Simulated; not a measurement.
# B6Ni3Si2, r2SCAN: a self-consistent calculation at fixed positions

Program: an electronic-structure code (development build), plane waves with its own PAW datasets. The cell is a known structure type with other elements put in, at an estimated volume. It was generated, and needn't be a real material.

## Input

Lengths are in Å, energies in eV and positions fractional. Keys for the starting density, mixing and convergence are left out.

```yaml
crystal:
  lattice:
    - [3.642707, 4.117739, 0.0]
    - [3.642707, -4.117739, 0.0]
    - [0.0, 0.0, -3.283688]
  atoms:
    - { symbol: B, position: [0.391, 0.077, 0.5] }
    - { symbol: B, position: [0.609, 0.923, 0.5] }
    - { symbol: B, position: [0.077, 0.391, 0.5] }
    - { symbol: B, position: [0.923, 0.609, 0.5] }
    - { symbol: Ni, position: [0.0, 0.0, 0.5] }
    - { symbol: B, position: [0.376, 0.376, 0.5] }
    - { symbol: B, position: [0.624, 0.624, 0.5] }
    - { symbol: Ni, position: [0.223, 0.223, 0.0] }
    - { symbol: Ni, position: [0.777, 0.777, 0.0] }
    - { symbol: Si, position: [0.2768, 0.7232, 0.0] }
    - { symbol: Si, position: [0.7232, 0.2768, 0.0] }
kpoints:
  mp_grid: { grid: [4, 4, 6], shift: [0.5, 0.5, 0.0] }
magnetization:
  spin_polarized: false
scf:
  occupations: { method: fermi_dirac }
  lower_state_search: "off"
hamiltonian:
  pseudopotentials: { kind: paw }
  xc: r2scan
basis:
  ecutwfc: 500
```

## Result

- Free energy: -19747.6756 eV per cell, -1795.2432 eV per atom (its zero depends on the PAW datasets)
- Energy extrapolated to zero smearing: -19747.5885 eV per cell
- Valence electrons: 80
- k-points at the start of the run: 24
- Spin: not polarised

Electrons near each atom are the smooth valence density's integral over a sphere (radii in Å: B 1.15, Ni 1.38, Si 1.40). The spheres may overlap, only waves up to 11 Å⁻¹ are summed, and the values aren't ionic charges.

| Atom | Electrons |
|---|---|
| B 1 | 3.47 |
| B 2 | 3.47 |
| B 3 | 3.47 |
| B 4 | 3.47 |
| Ni 5 | 18.39 |
| B 6 | 3.59 |
| B 7 | 3.59 |
| Ni 8 | 18.72 |
| Ni 9 | 18.72 |
| Si 10 | 3.12 |
| Si 11 | 3.12 |

Long-wave Fourier components of the smooth valence density, as its integral over the cell times exp(-iG·r), in electrons:

| h k l | d, Å | Re | Im |
|---|---|---|---|
| 0 1 0 | 5.457 | 18.2 | 0.00 |
| 1 0 0 | 5.457 | 18.2 | 0.00 |
| 1 -1 0 | 4.118 | 43.3 | 0.00 |
| 1 1 0 | 3.643 | -16.9 | 0.00 |
| 0 0 1 | 3.284 | 7.04 | 0.00 |
| 0 1 1 | 2.813 | -7.40 | 0.00 |
| 0 1 -1 | 2.813 | -7.40 | 0.00 |
| 1 0 1 | 2.813 | -7.40 | 0.00 |
| 1 0 -1 | 2.813 | -7.40 | 0.00 |
| 0 2 0 | 2.728 | -10.8 | 0.00 |
| 2 0 0 | 2.728 | -10.8 | 0.00 |
| 1 -2 0 | 2.569 | 15.3 | 0.00 |
| 2 -1 0 | 2.569 | 15.3 | 0.00 |
| 1 -1 1 | 2.567 | 11.1 | 0.00 |

This state isn't known to be the ground state.
